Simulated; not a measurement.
# Th2Ir4, r2SCAN: a self-consistent calculation at fixed positions

Program: an electronic-structure code (development build), plane waves with its own PAW datasets. The cell is a known structure type with other elements put in, then strained and with its atoms displaced. It was generated, and needn't be a real material.

## Input

Lengths are in Å, energies in eV and positions fractional. Keys for the starting density, mixing and convergence are left out.

```yaml
crystal:
  lattice:
    - [0.06676, 4.022059, 4.222447]
    - [3.947851, 0.151292, 4.137915]
    - [3.924557, 3.914234, 0.174586]
  atoms:
    - { symbol: Th, position: [0.030329, 0.983718, 0.988471] }
    - { symbol: Th, position: [0.206335, 0.269514, 0.214132] }
    - { symbol: Ir, position: [0.62043, 0.617268, 0.647012] }
    - { symbol: Ir, position: [0.141237, 0.638049, 0.614478] }
    - { symbol: Ir, position: [0.658472, 0.620105, 0.10909] }
    - { symbol: Ir, position: [0.627633, 0.138736, 0.624816] }
kpoints:
  mp_grid: { grid: [4, 4, 4], shift: [0.0, 0.0, 0.0] }
magnetization:
  spin_polarized: false
scf:
  occupations: { method: methfessel_paxton, width: 0.0141 }
  lower_state_search: "off"
hamiltonian:
  pseudopotentials: { kind: paw }
  xc: r2scan
basis:
  ecutwfc: 500
```

## Result

- Free energy: -74287.9829 eV per cell, -12381.3305 eV per atom (its zero depends on the PAW datasets)
- Energy extrapolated to zero smearing: -74287.9829 eV per cell
- Valence electrons: 92
- k-points at the start of the run: 36
- Spin: not polarised

Electrons near each atom are the smooth valence density's integral over a sphere (radii in Å: Th 1.40, Ir 1.40). The spheres may overlap, only waves up to 11 Å⁻¹ are summed, and the values aren't ionic charges.

| Atom | Electrons |
|---|---|
| Th 1 | 8.56 |
| Th 2 | 8.64 |
| Ir 3 | 15.94 |
| Ir 4 | 16.01 |
| Ir 5 | 16.03 |
| Ir 6 | 15.98 |

Long-wave Fourier components of the smooth valence density, as its integral over the cell times exp(-iG·r), in electrons:

| h k l | d, Å | Re | Im |
|---|---|---|---|
| 1 1 1 | 4.720 | -16.9 | -10.1 |
| 1 0 0 | 4.616 | -9.00 | 11.5 |
| 0 1 0 | 4.489 | -13.5 | 11.8 |
| 0 0 1 | 4.457 | -8.65 | 14.1 |
| 1 1 0 | 4.086 | 2.38 | -1.54 |
| 0 1 1 | 3.902 | -1.97 | 0.31 |
| 1 0 1 | 3.886 | 0.95 | -3.57 |
| 2 1 1 | 2.912 | 5.86 | -0.01 |
| 1 2 1 | 2.853 | 6.42 | 0.74 |
| 1 0 -1 | 2.791 | 6.62 | 5.12 |
| 1 1 2 | 2.768 | 5.64 | 2.28 |
| 1 -1 0 | 2.740 | 5.36 | -2.50 |
| 0 1 -1 | 2.729 | 5.50 | 0.78 |
| 2 2 1 | 2.506 | 13.7 | -15.0 |

This state isn't known to be the ground state.
